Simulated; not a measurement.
# Sr5F4, revPBE: a self-consistent calculation at fixed positions

Program: an electronic-structure code (development build), plane waves with its own PAW datasets. The system is an isolated atom, molecule or cluster in a periodic box.

## Input

Lengths are in Å, energies in eV and positions fractional. Keys for the starting density, mixing and convergence are left out.

```yaml
crystal:
  lattice:
    - [13.009231, 0.0, 0.0]
    - [0.0, 11.021233, 0.0]
    - [0.0, 0.0, 13.253908]
  atoms:
    - { symbol: Sr, position: [0.459503582, 0.486350917, 0.465634622] }
    - { symbol: F, position: [0.401759968, 0.672664593, 0.402440656] }
    - { symbol: F, position: [0.601740501, 0.595615585, 0.388614211] }
    - { symbol: F, position: [0.581820155, 0.518733978, 0.587922061] }
    - { symbol: F, position: [0.384695763, 0.604257913, 0.597864079] }
    - { symbol: Sr, position: [0.509465112, 0.623045048, 0.727805581] }
    - { symbol: Sr, position: [0.644304298, 0.327335407, 0.658317312] }
    - { symbol: Sr, position: [0.277313834, 0.648014906, 0.272194419] }
    - { symbol: Sr, position: [0.722686166, 0.621477578, 0.528033688] }
kpoints:
  mp_grid: { grid: [1, 1, 1], shift: [0.0, 0.0, 0.0] }
magnetization:
  spin_polarized: false
scf:
  occupations: { method: fermi_dirac }
  lower_state_search: "off"
hamiltonian:
  pseudopotentials: { kind: paw }
  xc: revpbe
basis:
  ecutwfc: 420
```

## Result

- Free energy: -20989.3907 eV per cell, -2332.1545 eV per atom (its zero depends on the PAW datasets)
- Energy extrapolated to zero smearing: -20989.2232 eV per cell
- Valence electrons: 78
- k-points at the start of the run: 1
- Spin: not polarised

Electrons near each atom are the smooth valence density's integral over a sphere (radii in Å: Sr 1.40, F 0.96). The spheres may overlap, only waves up to 11 Å⁻¹ are summed, and the values aren't ionic charges.

| Atom | Electrons |
|---|---|
| Sr 1 | 8.08 |
| F 2 | 6.69 |
| F 3 | 6.68 |
| F 4 | 6.78 |
| F 5 | 6.69 |
| Sr 6 | 8.00 |
| Sr 7 | 7.95 |
| Sr 8 | 7.94 |
| Sr 9 | 8.00 |

Long-wave Fourier components of the smooth valence density, as its integral over the cell times exp(-iG·r), in electrons:

| h k l | d, Å | Re | Im |
|---|---|---|---|
| 0 0 1 | 13.254 | -48.8 | 6.56 |
| 1 0 0 | 13.009 | -50.0 | 4.42 |
| 0 1 0 | 11.021 | -53.6 | 26.3 |
| 1 0 1 | 9.284 | 16.8 | -17.4 |
| 1 0 -1 | 9.284 | 48.4 | 1.49 |
| 0 1 1 | 8.474 | 44.9 | -19.9 |
| 0 1 -1 | 8.474 | 26.4 | -10.1 |
| 1 1 0 | 8.409 | 46.1 | -18.7 |
| 1 -1 0 | 8.409 | 26.3 | 11.1 |
| 1 1 1 | 7.101 | -20.3 | 18.6 |
| 1 1 -1 | 7.101 | -32.4 | 10.0 |
| 1 -1 1 | 7.101 | -13.8 | 5.70 |
| 1 -1 -1 | 7.101 | -32.8 | -11.5 |
| 0 0 2 | 6.627 | 4.86 | -6.23 |

This state isn't known to be the ground state.
